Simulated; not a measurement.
# CoO3Ca2Y3Hg3, r2SCAN: a self-consistent calculation at fixed positions

Program: an electronic-structure code (development build), plane waves with its own PAW datasets. The cell is a stack of two films. It was generated, and needn't be a real material.

## Input

Lengths are in Å, energies in eV and positions fractional. Keys for the starting density, mixing and convergence are left out.

```yaml
crystal:
  lattice:
    - [3.508023, -0.029095, 0.025943]
    - [0.068528, 3.621738, -0.049153]
    - [0.16442, -0.316358, 22.654105]
  atoms:
    - { symbol: Co, position: [0.361835, 0.412395, 0.216732] }
    - { symbol: O, position: [0.839917, 0.89096, 0.220238] }
    - { symbol: O, position: [0.439023, 0.48769, 0.141903] }
    - { symbol: Ca, position: [0.885588, 0.951262, 0.120201] }
    - { symbol: Ca, position: [0.909638, 0.959782, 0.313193] }
    - { symbol: O, position: [0.432763, 0.480583, 0.288893] }
    - { symbol: "Y", position: [0.36627, 0.243416, 0.492544] }
    - { symbol: "Y", position: [0.350481, 0.229162, 0.677944] }
    - { symbol: "Y", position: [0.357496, 0.247498, 0.861115] }
    - { symbol: Hg, position: [0.864744, 0.740042, 0.58527] }
    - { symbol: Hg, position: [0.848585, 0.739101, 0.769865] }
    - { symbol: Hg, position: [0.85512, 0.741153, 0.952321] }
kpoints:
  mp_grid: { grid: [5, 5, 1], shift: [0.5, 0.0, 0.5] }
magnetization:
  spin_polarized: false
scf:
  occupations: { method: fermi_dirac }
  lower_state_search: "off"
hamiltonian:
  pseudopotentials: { kind: paw }
  xc: r2scan
basis:
  ecutwfc: 500
```

## Result

- Free energy: -63547.0338 eV per cell, -5295.5861 eV per atom (its zero depends on the PAW datasets)
- Energy extrapolated to zero smearing: -63546.8233 eV per cell
- Valence electrons: 148
- k-points at the start of the run: 13
- Spin: not polarised

Electrons near each atom are the smooth valence density's integral over a sphere (radii in Å: Co 1.39, O 0.95, Ca 1.40, Y 1.40, Hg 1.40). The spheres may overlap, only waves up to 11 Å⁻¹ are summed, and the values aren't ionic charges.

| Atom | Electrons |
|---|---|
| Co 1 | 17.51 |
| O 2 | 5.55 |
| O 3 | 5.72 |
| Ca 4 | 8.45 |
| Ca 5 | 8.52 |
| O 6 | 5.75 |
| Y 7 | 8.71 |
| Y 8 | 8.74 |
| Y 9 | 8.75 |
| Hg 10 | 18.67 |
| Hg 11 | 18.68 |
| Hg 12 | 18.55 |

Long-wave Fourier components of the smooth valence density, as its integral over the cell times exp(-iG·r), in electrons:

| h k l | d, Å | Re | Im |
|---|---|---|---|
| 0 0 1 | 22.646 | 6.07 | 4.44 |
| 0 0 2 | 11.323 | -24.6 | -12.9 |
| 0 0 3 | 7.549 | -14.2 | 33.3 |
| 0 0 4 | 5.662 | 14.9 | 4.06 |
| 0 0 5 | 4.529 | 7.32 | 23.0 |
| 0 0 6 | 3.774 | -13.5 | 21.6 |
| 0 1 0 | 3.621 | -6.86 | 23.1 |
| 0 1 -1 | 3.591 | 15.3 | 2.28 |
| 0 1 1 | 3.561 | -19.7 | 13.0 |
| 1 0 0 | 3.508 | 9.76 | 16.8 |
| 0 1 -2 | 3.477 | 6.19 | 2.85 |
| 1 0 1 | 3.474 | -13.0 | 21.1 |
| 1 0 -1 | 3.458 | 18.0 | -9.03 |
| 0 1 2 | 3.422 | 9.36 | 10.2 |

This state isn't known to be the ground state.
